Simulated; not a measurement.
# Cu4Sc4O8, PBE +U: a self-consistent calculation at fixed positions

Program: an electronic-structure code (development build), plane waves with its own PAW datasets. The cell matches entry 4000164 of the Crystallography Open Database, at 1.031 times its volume per atom.

## Input

Lengths are in Å, energies in eV and positions fractional. Keys for the starting density, mixing and convergence are left out.

```yaml
crystal:
  lattice:
    - [3.26004561, 0.0, 11.52808692]
    - [-1.6300228, 2.82328536, 0.0]
    - [3.26004561, 0.0, -11.52808692]
  atoms:
    - { symbol: Cu, position: [0.29165, 0.6667, 0.04165] }
    - { symbol: Cu, position: [0.79165, 0.6667, 0.54165] }
    - { symbol: Cu, position: [0.2083, 0.3333, 0.4583] }
    - { symbol: Cu, position: [0.7083, 0.3333, 0.9583] }
    - { symbol: Sc, position: [0.0, 0.0, 0.0] }
    - { symbol: Sc, position: [0.5, 0.0, 0.5] }
    - { symbol: Sc, position: [0.25, 0.0, 0.75] }
    - { symbol: Sc, position: [0.75, 0.0, 0.25] }
    - { symbol: O, position: [0.211495, 0.6667, 0.121805] }
    - { symbol: O, position: [0.711495, 0.6667, 0.621805] }
    - { symbol: O, position: [0.128145, 0.3333, 0.538455] }
    - { symbol: O, position: [0.628145, 0.3333, 0.038455] }
    - { symbol: O, position: [0.371805, 0.6667, 0.961495] }
    - { symbol: O, position: [0.871805, 0.6667, 0.461495] }
    - { symbol: O, position: [0.288505, 0.3334, 0.378195] }
    - { symbol: O, position: [0.788505, 0.3334, 0.878195] }
kpoints:
  mp_grid: { grid: [4, 6, 4], shift: [0.5, 0.0, 0.5] }
magnetization:
  spin_polarized: true
scf:
  occupations: { method: fermi_dirac }
hamiltonian:
  pseudopotentials: { kind: paw }
  xc: pbe
  hubbard:
    projectors: all-electron-ortho-atomic
    sites: [{ species: Cu, l: d, u_eff: 3.54 }]
basis:
  ecutwfc: 420
```

## Result

- Free energy: -39599.5777 eV per cell, -2474.9736 eV per atom (its zero depends on the PAW datasets)
- Energy extrapolated to zero smearing: -39599.5777 eV per cell
- Valence electrons: 168
- k-points at the start of the run: 48
- Spin: collinear, with every site's spin moment under 0.01 μB

Electrons near each atom are the smooth valence density's integral over a sphere (radii in Å: Cu 1.40, Sc 1.40, O 0.95). The spheres may overlap, only waves up to 11 Å⁻¹ are summed, and the values aren't ionic charges.

| Atom | Electrons |
|---|---|
| Cu 1 | 18.95 |
| Cu 2 | 18.95 |
| Cu 3 | 18.95 |
| Cu 4 | 18.95 |
| Sc 5 | 9.86 |
| Sc 6 | 9.86 |
| Sc 7 | 9.86 |
| Sc 8 | 9.86 |
| O 9 | 5.74 |
| O 10 | 5.74 |
| O 11 | 5.74 |
| O 12 | 5.74 |
| O 13 | 5.74 |
| O 14 | 5.74 |
| O 15 | 5.74 |
| O 16 | 5.74 |

Long-wave Fourier components of the smooth valence density, as its integral over the cell times exp(-iG·r), in electrons:

| h k l | d, Å | Re | Im |
|---|---|---|---|
| 2 0 -2 | 5.764 | -14.4 | 0.00 |
| 4 0 -4 | 2.882 | 59.7 | 0.00 |
| 0 1 0 | 2.823 | -21.9 | 0.00 |
| 1 0 1 | 2.823 | -21.9 | -0.01 |
| 1 -1 1 | 2.823 | -21.9 | -0.01 |
| 1 1 -1 | 2.742 | 63.9 | 0.00 |
| 1 -1 -1 | 2.742 | -63.9 | 0.00 |
| 0 0 2 | 2.742 | 63.9 | 0.02 |
| 2 0 0 | 2.742 | -63.9 | -0.02 |
| 0 1 -2 | 2.742 | -63.9 | 0.02 |
| 2 -1 0 | 2.742 | 63.9 | 0.02 |
| 2 1 -2 | 2.535 | 41.5 | 0.00 |
| 2 -1 -2 | 2.535 | 41.5 | -0.01 |
| 1 0 -3 | 2.535 | 41.5 | 0.00 |

This state isn't known to be the ground state.
